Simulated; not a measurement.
# NiPt2, a composed functional: a self-consistent calculation at fixed positions

Program: an electronic-structure code (development build), plane waves with its own PAW datasets. The cell is a known structure type with other elements put in, at an estimated volume. It was generated, and needn't be a real material.

## Input

Lengths are in Å, energies in eV and positions fractional. Keys for the starting density, mixing and convergence are left out.

```yaml
crystal:
  lattice:
    - [0.0, 3.093911, 0.0]
    - [3.093911, 0.0, 0.0]
    - [1.546955, 1.546955, -5.371976]
  atoms:
    - { symbol: Ni, position: [0.0, 0.0, 0.0] }
    - { symbol: Pt, position: [0.34, 0.34, 0.32] }
    - { symbol: Pt, position: [0.66, 0.66, 0.68] }
kpoints:
  mp_grid: { grid: [4, 4, 2], shift: [0, 0, 0] }
magnetization:
  spin_polarized: false
scf:
  occupations: { method: gaussian, width: 0.0104 }
hamiltonian:
  pseudopotentials: { kind: paw }
  xc:
    exchange: pbe
    correlation: pbe
    exx: { coeff: 0.262, omega: 0.297 }
basis:
  ecutwfc: 420
```

## Result

The hybrid ran on the mesh above. Its free energy and density were then corrected to a 6×6×4 mesh, by adding the change that a PBE run showed between the two meshes.

- Free energy: -30886.7937 eV per cell, -10295.5979 eV per atom (its zero depends on the PAW datasets)
- Valence electrons: 54
- k-points at the start of the run: 14
- Spin: not polarised

Electrons near each atom are the smooth valence density's integral over a sphere (radii in Å: Ni 1.38, Pt 1.40). The spheres may overlap, only waves up to 11 Å⁻¹ are summed, and the values aren't ionic charges.

| Atom | Electrons |
|---|---|
| Ni 1 | 17.34 |
| Pt 2 | 16.69 |
| Pt 3 | 16.69 |

Long-wave Fourier components of the smooth valence density, as its integral over the cell times exp(-iG·r), in electrons:

| h k l | d, Å | Re | Im |
|---|---|---|---|
| 0 0 1 | 5.372 | 3.38 | 0.00 |
| 0 1 0 | 2.973 | 2.03 | 0.00 |
| 0 1 1 | 2.973 | 2.03 | 0.00 |
| 1 0 0 | 2.973 | 2.03 | 0.00 |
| 1 0 1 | 2.973 | 2.03 | 0.00 |
| 0 0 2 | 2.686 | 0.49 | 0.00 |
| 0 1 2 | 2.341 | 28.0 | 0.00 |
| 0 1 -1 | 2.341 | 28.0 | 0.00 |
| 1 0 2 | 2.341 | 28.0 | 0.00 |
| 1 0 -1 | 2.341 | 28.0 | 0.00 |
| 1 1 1 | 2.188 | 26.0 | 0.00 |
| 1 -1 0 | 2.188 | 26.1 | 0.00 |
| 1 1 2 | 2.026 | 5.07 | 0.00 |
| 1 1 0 | 2.026 | 5.07 | 0.00 |

This state isn't known to be the ground state.
